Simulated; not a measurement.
# Ag2Br4Si2, r2SCAN: a self-consistent calculation at fixed positions

Program: an electronic-structure code (development build), plane waves with its own PAW datasets. The cell is a known structure type with other elements put in, at an estimated volume. It was generated, and needn't be a real material.

## Input

Lengths are in Å, energies in eV and positions fractional. Keys for the starting density, mixing and convergence are left out.

```yaml
crystal:
  lattice:
    - [0.0, 6.224543, 0.0]
    - [6.224543, 0.0, 0.0]
    - [3.112271, 3.112271, -5.909752]
  atoms:
    - { symbol: Ag, position: [0.0, 0.0, 0.0] }
    - { symbol: Ag, position: [0.75, 0.25, 0.5] }
    - { symbol: Br, position: [0.375, 0.385, 0.75] }
    - { symbol: Br, position: [0.615, 0.125, 0.25] }
    - { symbol: Br, position: [0.875, 0.865, 0.75] }
    - { symbol: Br, position: [0.135, 0.625, 0.25] }
    - { symbol: Si, position: [0.5, 0.5, 0.0] }
    - { symbol: Si, position: [0.25, 0.75, 0.5] }
kpoints:
  mp_grid: { grid: [3, 3, 3], shift: [0.0, 0.0, 0.5] }
magnetization:
  spin_polarized: false
scf:
  occupations: { method: fermi_dirac }
  lower_state_search: "off"
hamiltonian:
  pseudopotentials: { kind: paw }
  xc: r2scan
basis:
  ecutwfc: 500
```

## Result

- Free energy: -27653.9159 eV per cell, -3456.7395 eV per atom (its zero depends on the PAW datasets)
- Energy extrapolated to zero smearing: -27653.8419 eV per cell
- Valence electrons: 74
- k-points at the start of the run: 6
- Spin: not polarised

Electrons near each atom are the smooth valence density's integral over a sphere (radii in Å: Ag 1.40, Br 1.40, Si 1.40). The spheres may overlap, only waves up to 11 Å⁻¹ are summed, and the values aren't ionic charges.

| Atom | Electrons |
|---|---|
| Ag 1 | 17.96 |
| Ag 2 | 17.96 |
| Br 3 | 6.14 |
| Br 4 | 6.14 |
| Br 5 | 6.14 |
| Br 6 | 6.14 |
| Si 7 | 2.90 |
| Si 8 | 2.90 |

Long-wave Fourier components of the smooth valence density, as its integral over the cell times exp(-iG·r), in electrons:

| h k l | d, Å | Re | Im |
|---|---|---|---|
| 0 1 0 | 5.508 | 13.5 | -13.5 |
| 0 1 1 | 5.508 | 13.5 | 13.5 |
| 1 0 0 | 5.508 | 13.5 | 13.5 |
| 1 0 1 | 5.508 | 13.5 | -13.5 |
| 1 1 0 | 3.530 | 30.9 | 14.6 |
| 1 1 2 | 3.530 | 30.9 | -14.6 |
| 1 -1 1 | 3.530 | 30.9 | 14.6 |
| 1 -1 -1 | 3.530 | 30.9 | -14.6 |
| 0 1 2 | 3.329 | 12.5 | -12.5 |
| 0 1 -1 | 3.329 | 12.5 | 12.5 |
| 1 0 2 | 3.329 | 12.5 | 12.5 |
| 1 0 -1 | 3.329 | 12.5 | -12.5 |
| 0 2 1 | 3.112 | 16.1 | 0.00 |
| 2 0 1 | 3.112 | 16.1 | 0.00 |

This state isn't known to be the ground state.
